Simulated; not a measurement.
# CdNi3N, r2SCAN +U: a self-consistent calculation at fixed positions

Program: an electronic-structure code (development build), plane waves with its own PAW datasets. The cell is a known structure type with other elements put in, at an estimated volume. It was generated, and needn't be a real material.

## Input

Lengths are in Å, energies in eV and positions fractional. Keys for the starting density, mixing and convergence are left out.

```yaml
crystal:
  lattice:
    - [3.88549081, 0.0, 0.0]
    - [0.0, 3.88549081, 0.0]
    - [0.0, 0.0, 3.88549081]
  symmetry: { detect: false, time_reversal: true }
  atoms:
    - { symbol: Cd, position: [0.0, 0.0, 0.0] }
    - { symbol: Ni, position: [0.0, 0.5, 0.5], spin: 2.0 }
    - { symbol: Ni, position: [0.5, 0.0, 0.5], spin: 2.0 }
    - { symbol: Ni, position: [0.5, 0.5, 0.0], spin: 2.0 }
    - { symbol: "N", position: [0.5, 0.5, 0.5] }
kpoints:
  mp_grid: { grid: [5, 5, 5], shift: [0.0, 0.0, 0.0] }
magnetization:
  spin_polarized: true
scf:
  occupations: { method: cold, width: 0.2146 }
  lower_state_search: standard
hamiltonian:
  pseudopotentials: { kind: paw }
  xc: r2scan
  hubbard:
    projectors: all-electron-ortho-atomic
    sites: [{ species: Ni, l: d, u_eff: 4.02 }]
basis:
  ecutwfc: 500
```

## Result

- Free energy: -26184.4760 eV per cell, -5236.8952 eV per atom (its zero depends on the PAW datasets)
- Energy extrapolated to zero smearing: -26184.4772 eV per cell
- Valence electrons: 79
- k-points at the start of the run: 63
- Spin: collinear
- Total spin moment of the cell: about 1.3 μB

Electrons near each atom are the smooth valence density's integral over a sphere (radii in Å: Cd 1.40, Ni 1.38, N 1.02). The spheres may overlap, only waves up to 11 Å⁻¹ are summed, and the values aren't ionic charges. The spin moments are the program's own, from other spheres that don't overlap.

| Atom | Electrons | Spin moment, μB |
|---|---|---|
| Cd 1 | 18.89 | -0.05 |
| Ni 2 | 18.02 | 0.57 |
| Ni 3 | 18.02 | 0.57 |
| Ni 4 | 18.02 | 0.57 |
| N 5 | 5.08 | -0.31 |

Long-wave Fourier components of the smooth valence density, as its integral over the cell times exp(-iG·r), in electrons:

| h k l | d, Å | Re | Im |
|---|---|---|---|
| 0 0 1 | 3.885 | -3.50 | 0.00 |
| 0 1 0 | 3.885 | -3.50 | 0.00 |
| 1 0 0 | 3.885 | -3.50 | 0.00 |
| 0 1 1 | 2.748 | 2.63 | 0.00 |
| 0 1 -1 | 2.748 | 2.63 | 0.00 |
| 1 0 1 | 2.748 | 2.63 | 0.00 |
| 1 0 -1 | 2.748 | 2.63 | 0.00 |
| 1 1 0 | 2.748 | 2.63 | 0.00 |
| 1 -1 0 | 2.748 | 2.63 | 0.00 |
| 1 1 1 | 2.243 | 42.5 | 0.00 |
| 1 1 -1 | 2.243 | 42.5 | 0.00 |
| 1 -1 1 | 2.243 | 42.5 | 0.00 |
| 1 -1 -1 | 2.243 | 42.5 | 0.00 |
| 0 0 2 | 1.943 | 41.7 | 0.00 |

This state isn't known to be the ground state.
